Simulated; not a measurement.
# CaF, a composed functional: a self-consistent calculation at fixed positions

Program: an electronic-structure code (development build), plane waves with its own PAW datasets. The cell is a known structure type with other elements put in, then strained and with its atoms displaced. It was generated, and needn't be a real material.

## Input

Lengths are in Å, energies in eV and positions fractional. Keys for the starting density, mixing and convergence are left out.

```yaml
crystal:
  lattice:
    - [-0.005693, 2.609271, 2.605747]
    - [2.605471, -0.002624, 2.602678]
    - [2.604165, 2.604896, -0.001317]
  atoms:
    - { symbol: Ca, position: [0.02551, 0.026603, 0.059845] }
    - { symbol: F, position: [0.509545, 0.559332, 0.450135] }
kpoints:
  mp_grid: { grid: [6, 6, 6], shift: [0.0, 0.5, 0.5] }
magnetization:
  spin_polarized: false
scf:
  occupations: { method: fermi_dirac, width: 0.0139 }
  lower_state_search: "off"
hamiltonian:
  pseudopotentials: { kind: paw }
  xc: { exchange: { rpbe: 0.18, pbe: 0.82 }, correlation: pbesol }
basis:
  ecutwfc: 420
```

## Result

- Free energy: -2633.0292 eV per cell, -1316.5146 eV per atom (its zero depends on the PAW datasets)
- Energy extrapolated to zero smearing: -2633.0284 eV per cell
- Valence electrons: 17
- k-points at the start of the run: 108
- Spin: not polarised

Electrons near each atom are the smooth valence density's integral over a sphere (radii in Å: Ca 1.40, F 0.96). The spheres may overlap, only waves up to 11 Å⁻¹ are summed, and the values aren't ionic charges.

| Atom | Electrons |
|---|---|
| Ca 1 | 8.51 |
| F 2 | 6.69 |

Long-wave Fourier components of the smooth valence density, as its integral over the cell times exp(-iG·r), in electrons:

| h k l | d, Å | Re | Im |
|---|---|---|---|
| 1 0 0 | 3.015 | 0.12 | -0.58 |
| 0 1 0 | 3.011 | 0.47 | 1.07 |
| 0 0 1 | 3.009 | 0.00 | -3.78 |
| 1 1 1 | 3.007 | -1.16 | -3.00 |
| 1 0 1 | 2.608 | 9.14 | -1.26 |
| 0 1 1 | 2.608 | 9.27 | -2.85 |
| 1 1 0 | 2.605 | 9.26 | -3.71 |
| 1 -1 0 | 1.847 | 6.61 | 1.14 |
| 1 0 -1 | 1.845 | 6.45 | -0.64 |
| 2 1 1 | 1.844 | 5.60 | -3.04 |
| 0 1 -1 | 1.843 | 5.87 | -1.64 |
| 1 1 2 | 1.842 | 5.02 | -2.08 |
| 1 2 1 | 1.841 | 5.21 | -4.11 |
| 2 0 1 | 1.574 | -1.05 | -2.00 |

This state isn't known to be the ground state.
